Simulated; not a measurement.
# ReO6Sm3, r2SCAN: a self-consistent calculation at fixed positions

Program: an electronic-structure code (development build), plane waves with its own PAW datasets. The cell is a known structure type with other elements put in, then strained and with its atoms displaced. It was generated, and needn't be a real material.

## Input

Lengths are in Å, energies in eV and positions fractional. Keys for the starting density, mixing and convergence are left out.

```yaml
crystal:
  lattice:
    - [3.550867, -0.027444, 0.124548]
    - [-0.118417, 5.498828, -0.042858]
    - [-1.282649, -0.172081, 6.505204]
  atoms:
    - { symbol: Re, position: [0.009689, 0.983858, 0.004883] }
    - { symbol: O, position: [0.135809, 0.82159, 0.802394] }
    - { symbol: O, position: [0.857929, 0.19392, 0.203454] }
    - { symbol: O, position: [0.17636, 0.309052, 0.869049] }
    - { symbol: O, position: [0.816866, 0.719082, 0.109126] }
    - { symbol: Sm, position: [0.018635, 0.990013, 0.486556] }
    - { symbol: Sm, position: [0.386968, 0.457792, 0.262419] }
    - { symbol: Sm, position: [0.586853, 0.540722, 0.765644] }
    - { symbol: O, position: [0.525763, 0.737402, 0.476746] }
    - { symbol: O, position: [0.467948, 0.256071, 0.517973] }
kpoints:
  mp_grid: { grid: [5, 4, 3], shift: [0.5, 0.5, 0.0] }
magnetization:
  spin_polarized: false
scf:
  occupations: { method: fermi_dirac }
  lower_state_search: standard
hamiltonian:
  pseudopotentials: { kind: paw }
  xc: r2scan
basis:
  ecutwfc: 500
```

## Result

- Free energy: -39062.3227 eV per cell, -3906.2323 eV per atom (its zero depends on the PAW datasets)
- Energy extrapolated to zero smearing: -39062.0616 eV per cell
- Valence electrons: 99
- k-points at the start of the run: 30
- Spin: not polarised

Electrons near each atom are the smooth valence density's integral over a sphere (radii in Å: Re 1.40, O 0.95, Sm 1.40). The spheres may overlap, only waves up to 11 Å⁻¹ are summed, and the values aren't ionic charges.

| Atom | Electrons |
|---|---|
| Re 1 | 14.89 |
| O 2 | 5.99 |
| O 3 | 5.88 |
| O 4 | 5.74 |
| O 5 | 5.85 |
| Sm 6 | 14.03 |
| Sm 7 | 14.17 |
| Sm 8 | 14.04 |
| O 9 | 5.87 |
| O 10 | 5.87 |

Long-wave Fourier components of the smooth valence density, as its integral over the cell times exp(-iG·r), in electrons:

| h k l | d, Å | Re | Im |
|---|---|---|---|
| 0 0 1 | 6.545 | 0.03 | -1.26 |
| 0 1 0 | 5.495 | 0.73 | 1.88 |
| 0 1 -1 | 4.282 | 5.65 | 3.30 |
| 0 1 1 | 4.138 | -7.58 | 0.04 |
| 1 0 0 | 3.506 | 3.66 | -3.08 |
| 1 0 -1 | 3.319 | 11.8 | 3.45 |
| 0 0 2 | 3.272 | 1.67 | 5.04 |
| 1 -1 0 | 3.003 | 37.6 | -1.09 |
| 1 1 0 | 2.910 | 25.4 | 1.08 |
| 1 0 1 | 2.904 | 14.4 | 0.69 |
| 1 -1 -1 | 2.860 | -9.17 | -0.13 |
| 0 1 -2 | 2.855 | 27.0 | 5.16 |
| 1 1 -1 | 2.822 | -12.9 | 0.58 |
| 0 1 2 | 2.770 | 28.6 | 0.42 |

This state isn't known to be the ground state.
